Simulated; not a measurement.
# Sr2MoFeO6, PBE: a self-consistent calculation at fixed positions

Program: an electronic-structure code (development build), plane waves with its own PAW datasets. The cell is strained, with displaced atoms. It was generated, and needn't be a real material.

## Input

Lengths are in Å, energies in eV and positions fractional. Keys for the starting density, mixing and convergence are left out.

```yaml
crystal:
  lattice:
    - [-0.087016, 5.451039, -0.130244]
    - [5.613486, -0.087016, -0.031673]
    - [2.785706, 2.774417, -4.032544]
  atoms:
    - { symbol: Sr, position: [0.766384, 0.250215, 0.503786] }
    - { symbol: Sr, position: [0.243697, 0.72456, 0.531134] }
    - { symbol: Mo, position: [0.515116, 0.52789, 0.970587] }
    - { symbol: Fe, position: [0.967305, 0.01206, 0.016584] }
    - { symbol: O, position: [0.25481, 0.254004, 0.500616] }
    - { symbol: O, position: [0.743717, 0.756118, 0.516838] }
    - { symbol: O, position: [0.245775, 0.279793, 0.989039] }
    - { symbol: O, position: [0.214185, 0.719434, 0.026965] }
    - { symbol: O, position: [0.710942, 0.726185, 0.013897] }
    - { symbol: O, position: [0.769319, 0.239601, 0.979361] }
kpoints:
  mp_grid: { grid: [4, 4, 5], shift: [0.5, 0.0, 0.5] }
magnetization:
  spin_polarized: false
scf:
  occupations: { method: fermi_dirac }
  lower_state_search: "off"
hamiltonian:
  pseudopotentials: { kind: paw }
  xc: pbe
basis:
  ecutwfc: 420
```

## Result

- Free energy: -19935.2873 eV per cell, -1993.5287 eV per atom (its zero depends on the PAW datasets)
- Energy extrapolated to zero smearing: -19935.2547 eV per cell
- Valence electrons: 86
- k-points at the start of the run: 40
- Spin: not polarised

Electrons near each atom are the smooth valence density's integral over a sphere (radii in Å: Sr 1.40, Mo 1.40, Fe 1.40, O 0.95). The spheres may overlap, only waves up to 11 Å⁻¹ are summed, and the values aren't ionic charges.

| Atom | Electrons |
|---|---|
| Sr 1 | 8.07 |
| Sr 2 | 8.08 |
| Mo 3 | 14.19 |
| Fe 4 | 16.65 |
| O 5 | 5.66 |
| O 6 | 5.81 |
| O 7 | 5.74 |
| O 8 | 5.70 |
| O 9 | 5.87 |
| O 10 | 5.78 |

Long-wave Fourier components of the smooth valence density, as the integral over the cell of the density times exp(-iG·r), in electrons:

| h k l | d, Å | Re | Im |
|---|---|---|---|
| 0 1 1 | 4.601 | 2.22 | -2.29 |
| 1 0 1 | 4.585 | 3.12 | 0.39 |
| 0 1 0 | 4.547 | -0.17 | 0.47 |
| 1 0 0 | 4.386 | 4.29 | 3.40 |
| 1 -1 0 | 3.971 | 19.8 | 8.46 |
| 0 0 1 | 3.948 | 20.1 | 2.02 |
| 1 1 1 | 3.847 | 20.4 | 0.01 |
| 1 -1 1 | 2.837 | 17.2 | 4.19 |
| 1 1 2 | 2.815 | 17.9 | -0.10 |
| 0 2 1 | 2.805 | 17.8 | -6.20 |
| 1 -1 -1 | 2.764 | 16.9 | 4.42 |
| 2 0 1 | 2.722 | 17.2 | -1.47 |
| 1 1 0 | 2.699 | 16.7 | 0.71 |
| 1 0 2 | 2.415 | 3.51 | -1.54 |

This state isn't known to be the ground state. Spin polarisation was switched off, and a magnetic state may lie much lower.
